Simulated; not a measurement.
# Rb7H7, PBE: a self-consistent calculation at fixed positions

Program: an electronic-structure code (development build), plane waves with its own PAW datasets. The cell is a slab in vacuum. It was generated, and needn't be a real material.

## Input

Lengths are in Å, energies in eV and positions fractional. Keys for the starting density, mixing and convergence are left out.

```yaml
crystal:
  lattice:
    - [4.294968, 0.0, 0.0]
    - [-0.194962, -4.221722, 0.0]
    - [0.0, 0.0, 30.444151]
  atoms:
    - { symbol: Rb, position: [0.220029, 0.735065, 0.04696] }
    - { symbol: Rb, position: [0.72078, 0.191888, 0.148838] }
    - { symbol: Rb, position: [0.258728, 0.693683, 0.240317] }
    - { symbol: Rb, position: [0.673511, 0.058165, 0.334967] }
    - { symbol: Rb, position: [0.194459, 0.649931, 0.431549] }
    - { symbol: Rb, position: [0.69607, 0.137252, 0.523117] }
    - { symbol: Rb, position: [0.196992, 0.637203, 0.621127] }
    - { symbol: H, position: [0.790834, 0.205817, 0.044325] }
    - { symbol: H, position: [0.273303, 0.758236, 0.138463] }
    - { symbol: H, position: [0.697855, 0.204674, 0.237435] }
    - { symbol: H, position: [0.250795, 0.652198, 0.334077] }
    - { symbol: H, position: [0.720934, 0.125033, 0.432543] }
    - { symbol: H, position: [0.246558, 0.622746, 0.527429] }
    - { symbol: H, position: [0.679259, 0.085098, 0.624662] }
kpoints:
  mp_grid: { grid: [4, 4, 1], shift: [0.0, 0.5, 0.0] }
magnetization:
  spin_polarized: true
scf:
  occupations: { method: gaussian, width: 0.0491 }
hamiltonian:
  pseudopotentials: { kind: paw }
  xc: pbe
basis:
  ecutwfc: 420
```

## Result

- Free energy: -22983.9963 eV per cell, -1641.7140 eV per atom (its zero depends on the PAW datasets)
- Energy extrapolated to zero smearing: -22983.9963 eV per cell
- Valence electrons: 70
- k-points at the start of the run: 8
- Spin: collinear, with every site's spin moment under 0.01 μB

Electrons near each atom are the smooth valence density's integral over a sphere (radii in Å: Rb 1.40, H 0.66). The spheres may overlap, only waves up to 11 Å⁻¹ are summed, and the values aren't ionic charges.

| Atom | Electrons |
|---|---|
| Rb 1 | 7.46 |
| Rb 2 | 7.47 |
| Rb 3 | 7.46 |
| Rb 4 | 7.47 |
| Rb 5 | 7.46 |
| Rb 6 | 7.46 |
| Rb 7 | 7.45 |
| H 8 | 0.59 |
| H 9 | 0.60 |
| H 10 | 0.61 |
| H 11 | 0.62 |
| H 12 | 0.61 |
| H 13 | 0.61 |
| H 14 | 0.59 |

Long-wave Fourier components of the smooth valence density, as its integral over the cell times exp(-iG·r), in electrons:

| h k l | d, Å | Re | Im |
|---|---|---|---|
| 0 0 1 | 30.444 | -15.0 | -25.0 |
| 0 0 2 | 15.222 | 7.11 | -12.6 |
| 0 0 3 | 10.148 | -0.02 | 0.48 |
| 0 0 4 | 7.611 | -2.97 | -5.74 |
| 0 0 5 | 6.089 | 3.89 | -7.13 |
| 0 0 6 | 5.074 | 2.18 | -0.02 |
| 0 0 7 | 4.349 | -4.12 | -7.71 |
| 1 0 0 | 4.290 | -1.89 | -5.20 |
| 1 0 1 | 4.248 | 2.86 | 2.33 |
| 1 0 -1 | 4.248 | -0.65 | -4.67 |
| 0 1 0 | 4.222 | 2.48 | 7.65 |
| 0 1 1 | 4.182 | 0.74 | -4.32 |
| 0 1 -1 | 4.182 | -0.74 | 4.51 |
| 1 0 2 | 4.130 | 0.58 | -2.75 |

This state isn't known to be the ground state.
